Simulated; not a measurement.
# Cs4Sn2Tl4, a composed functional: a self-consistent calculation at fixed positions

Program: an electronic-structure code (development build), plane waves with its own PAW datasets. The cell is a known structure type with other elements put in, then strained and with its atoms displaced. It was generated, and needn't be a real material.

## Input

Lengths are in Å, energies in eV and positions fractional. Keys for the starting density, mixing and convergence are left out.

```yaml
crystal:
  lattice:
    - [-0.003673, 0.023472, 7.056776]
    - [7.511595, -3.926859, 3.511464]
    - [7.510736, 3.918269, -3.519206]
  atoms:
    - { symbol: Cs, position: [0.342923, 0.007552, 0.697358] }
    - { symbol: Cs, position: [0.658842, 0.983229, 0.299302] }
    - { symbol: Cs, position: [0.153263, 0.699071, 0.012146] }
    - { symbol: Cs, position: [0.838057, 0.315416, 0.980477] }
    - { symbol: Sn, position: [0.242849, 0.499742, 0.499772] }
    - { symbol: Sn, position: [0.764665, 0.491202, 0.502759] }
    - { symbol: Tl, position: [0.316294, 0.770645, 0.414777] }
    - { symbol: Tl, position: [0.67875, 0.224884, 0.580496] }
    - { symbol: Tl, position: [0.175155, 0.427359, 0.767096] }
    - { symbol: Tl, position: [0.825672, 0.577447, 0.217702] }
kpoints:
  mp_grid: { grid: [2, 2, 2], shift: [0, 0, 0] }
magnetization:
  spin_polarized: false
scf:
  occupations: { method: fermi_dirac }
hamiltonian:
  pseudopotentials: { kind: paw }
  xc:
    exchange: hjs_pbesol
    correlation: pbesol
    exx: { coeff: 0.22, omega: 0.153 }
basis:
  ecutwfc: 420
```

## Result

The hybrid ran on the mesh above. Its free energy and density were then corrected to a 4×3×3 mesh, by adding the change that a PBEsol run showed between the two meshes.

- Free energy: -79711.5177 eV per cell, -7971.1518 eV per atom (its zero depends on the PAW datasets)
- Valence electrons: 116
- k-points at the start of the run: 8
- Spin: not polarised

Electrons near each atom are the smooth valence density's integral over a sphere (radii in Å: Cs 1.40, Sn 1.40, Tl 1.40). The spheres may overlap, only waves up to 11 Å⁻¹ are summed, and the values aren't ionic charges.

| Atom | Electrons |
|---|---|
| Cs 1 | 6.69 |
| Cs 2 | 6.69 |
| Cs 3 | 6.69 |
| Cs 4 | 6.69 |
| Sn 5 | 12.56 |
| Sn 6 | 12.51 |
| Tl 7 | 11.42 |
| Tl 8 | 11.42 |
| Tl 9 | 11.49 |
| Tl 10 | 11.44 |

Long-wave Fourier components of the smooth valence density, as its integral over the cell times exp(-iG·r), in electrons:

| h k l | d, Å | Re | Im |
|---|---|---|---|
| 0 1 1 | 7.511 | 33.8 | 0.94 |
| 0 1 0 | 6.973 | -33.1 | 0.27 |
| 0 0 1 | 6.967 | -31.6 | 0.35 |
| 1 0 -1 | 6.390 | -1.21 | 1.10 |
| 1 1 0 | 6.385 | -0.73 | 0.54 |
| 1 0 0 | 5.271 | 2.35 | 0.02 |
| 1 1 -1 | 5.236 | -0.05 | -1.06 |
| 1 -1 -1 | 4.318 | 17.0 | -1.06 |
| 1 1 1 | 4.311 | -14.7 | -0.88 |
| 1 0 -2 | 4.295 | -14.3 | 1.18 |
| 1 2 0 | 4.295 | 14.8 | 0.21 |
| 0 2 1 | 4.227 | -25.5 | -0.03 |
| 0 1 2 | 4.222 | -27.1 | 0.13 |
| 1 -1 -2 | 4.086 | -0.36 | -0.97 |

This state isn't known to be the ground state.
